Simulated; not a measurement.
# Cm2O4, r2SCAN +U: a self-consistent calculation at fixed positions

Program: an electronic-structure code (development build), plane waves with its own PAW datasets. The cell is a known structure type with other elements put in, at an estimated volume. It was generated, and needn't be a real material.

## Input

Lengths are in Å, energies in eV and positions fractional. Keys for the starting density, mixing and convergence are left out.

```yaml
crystal:
  lattice:
    - [2.68293982, 2.68293982, 0.0]
    - [-2.68293982, 2.68293982, 0.0]
    - [0.0, 0.0, 5.36587964]
  atoms:
    - { symbol: Cm, position: [0.0, 0.0, 0.0], spin: 6.0 }
    - { symbol: Cm, position: [0.5, 0.5, 0.5], spin: 6.0 }
    - { symbol: O, position: [0.5, 0.0, 0.25] }
    - { symbol: O, position: [0.0, 0.5, 0.75] }
    - { symbol: O, position: [0.5, 0.0, 0.75] }
    - { symbol: O, position: [0.0, 0.5, 0.25] }
kpoints:
  mp_grid: { grid: [5, 5, 4], shift: [0.0, 0.0, 0.0] }
magnetization:
  spin_polarized: true
scf:
  occupations: { method: fermi_dirac }
hamiltonian:
  pseudopotentials: { kind: paw }
  xc: r2scan
  hubbard:
    projectors: all-electron-ortho-atomic
    sites: [{ species: Cm, l: f, u_eff: 5.52 }]
basis:
  ecutwfc: 500
```

## Result

- Free energy: -34678.3049 eV per cell, -5779.7175 eV per atom (its zero depends on the PAW datasets)
- Energy extrapolated to zero smearing: -34678.2505 eV per cell
- Valence electrons: 60
- k-points at the start of the run: 18
- Spin: collinear
- Total spin moment of the cell: about 12.0 μB

Electrons near each atom are the smooth valence density's integral over a sphere (radii in Å: Cm 1.40, O 0.95). The spheres may overlap, only waves up to 11 Å⁻¹ are summed, and the values aren't ionic charges. The spin moments are the program's own, from other spheres that don't overlap.

| Atom | Electrons | Spin moment, μB |
|---|---|---|
| Cm 1 | 15.51 | 6.24 |
| Cm 2 | 15.51 | 6.24 |
| O 3 | 5.72 | -0.39 |
| O 4 | 5.72 | -0.39 |
| O 5 | 5.72 | -0.39 |
| O 6 | 5.72 | -0.39 |

Long-wave Fourier components of the smooth valence density, as its integral over the cell times exp(-iG·r), in electrons:

| h k l | d, Å | Re | Im |
|---|---|---|---|
| 0 1 1 | 3.098 | 19.8 | 0.00 |
| 0 1 -1 | 3.098 | 19.8 | 0.00 |
| 1 0 1 | 3.098 | 19.8 | 0.00 |
| 1 0 -1 | 3.098 | 19.8 | 0.00 |
| 0 0 2 | 2.683 | 0.14 | 0.00 |
| 1 1 0 | 2.683 | 0.14 | 0.00 |
| 1 -1 0 | 2.683 | 0.14 | 0.00 |
| 0 2 0 | 1.897 | 21.1 | 0.00 |
| 1 1 2 | 1.897 | 21.1 | 0.00 |
| 1 1 -2 | 1.897 | 21.1 | 0.00 |
| 1 -1 2 | 1.897 | 21.1 | 0.00 |
| 1 -1 -2 | 1.897 | 21.1 | 0.00 |
| 2 0 0 | 1.897 | 21.1 | 0.00 |
| 0 1 3 | 1.618 | 6.74 | 0.00 |

This state isn't known to be the ground state. An open f shell has many self-consistent states, and a run often ends in a higher one.
